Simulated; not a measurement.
# O8CdMnMo2, r2SCAN: a self-consistent calculation at fixed positions

Program: an electronic-structure code (development build), plane waves with its own PAW datasets. The cell is a crystal's, with a point defect. It was generated, and needn't be a real material.

## Input

Lengths are in Å, energies in eV and positions fractional. Keys for the starting density, mixing and convergence are left out.

```yaml
crystal:
  lattice:
    - [0.090869, 5.083525, 0.048661]
    - [5.115651, 0.090869, 0.074548]
    - [2.522584, 2.534536, -5.580893]
  atoms:
    - { symbol: O, position: [0.239668, 0.353265, 0.806591] }
    - { symbol: O, position: [0.087217, 0.208407, 0.311373] }
    - { symbol: O, position: [0.958928, 0.846709, 0.806263] }
    - { symbol: O, position: [0.601707, 0.49375, 0.307185] }
    - { symbol: O, position: [0.519668, 0.903721, 0.687912] }
    - { symbol: O, position: [0.651948, 0.047644, 0.189282] }
    - { symbol: O, position: [0.793839, 0.398578, 0.694469] }
    - { symbol: O, position: [0.161193, 0.771891, 0.185896] }
    - { symbol: Cd, position: [0.488999, 0.485207, 0.007075] }
    - { symbol: Mn, position: [0.248827, 0.752761, 0.49606] }
    - { symbol: Mo, position: [0.002401, 0.995668, 0.005672] }
    - { symbol: Mo, position: [0.74848, 0.248179, 0.504786] }
kpoints:
  mp_grid: { grid: [4, 4, 3], shift: [0.5, 0.0, 0.0] }
magnetization:
  spin_polarized: false
scf:
  occupations: { method: fermi_dirac }
  lower_state_search: "off"
hamiltonian:
  pseudopotentials: { kind: paw }
  xc: r2scan
basis:
  ecutwfc: 500
```

## Result

- Free energy: -26653.8189 eV per cell, -2221.1516 eV per atom (its zero depends on the PAW datasets)
- Energy extrapolated to zero smearing: -26653.7457 eV per cell
- Valence electrons: 111
- k-points at the start of the run: 24
- Spin: not polarised

Electrons near each atom are the smooth valence density's integral over a sphere (radii in Å: O 0.95, Cd 1.40, Mn 1.40, Mo 1.40). The spheres may overlap, only waves up to 11 Å⁻¹ are summed, and the values aren't ionic charges.

| Atom | Electrons |
|---|---|
| O 1 | 5.66 |
| O 2 | 5.78 |
| O 3 | 5.70 |
| O 4 | 5.73 |
| O 5 | 5.70 |
| O 6 | 5.73 |
| O 7 | 5.75 |
| O 8 | 5.80 |
| Cd 9 | 18.59 |
| Mn 10 | 13.77 |
| Mo 11 | 13.83 |
| Mo 12 | 13.99 |

Long-wave Fourier components of the smooth valence density, as its integral over the cell times exp(-iG·r), in electrons:

| h k l | d, Å | Re | Im |
|---|---|---|---|
| 0 0 1 | 5.640 | 4.36 | -0.93 |
| 0 1 0 | 4.706 | -4.02 | -0.85 |
| 1 0 0 | 4.664 | -4.53 | -1.33 |
| 0 1 1 | 4.607 | -4.18 | -1.38 |
| 1 0 1 | 4.601 | -5.04 | -0.71 |
| 1 1 1 | 3.669 | 2.81 | 1.85 |
| 1 -1 0 | 3.542 | 3.23 | -0.49 |
| 1 1 0 | 3.123 | 40.1 | 2.05 |
| 0 1 -1 | 3.071 | -2.55 | 0.34 |
| 1 0 -1 | 3.049 | -1.53 | -3.08 |
| 1 1 2 | 3.029 | 38.8 | 0.82 |
| 1 -1 1 | 3.009 | 38.2 | -1.57 |
| 1 0 2 | 2.997 | -1.12 | 1.01 |
| 1 -1 -1 | 2.990 | 38.3 | -0.16 |

This state isn't known to be the ground state.
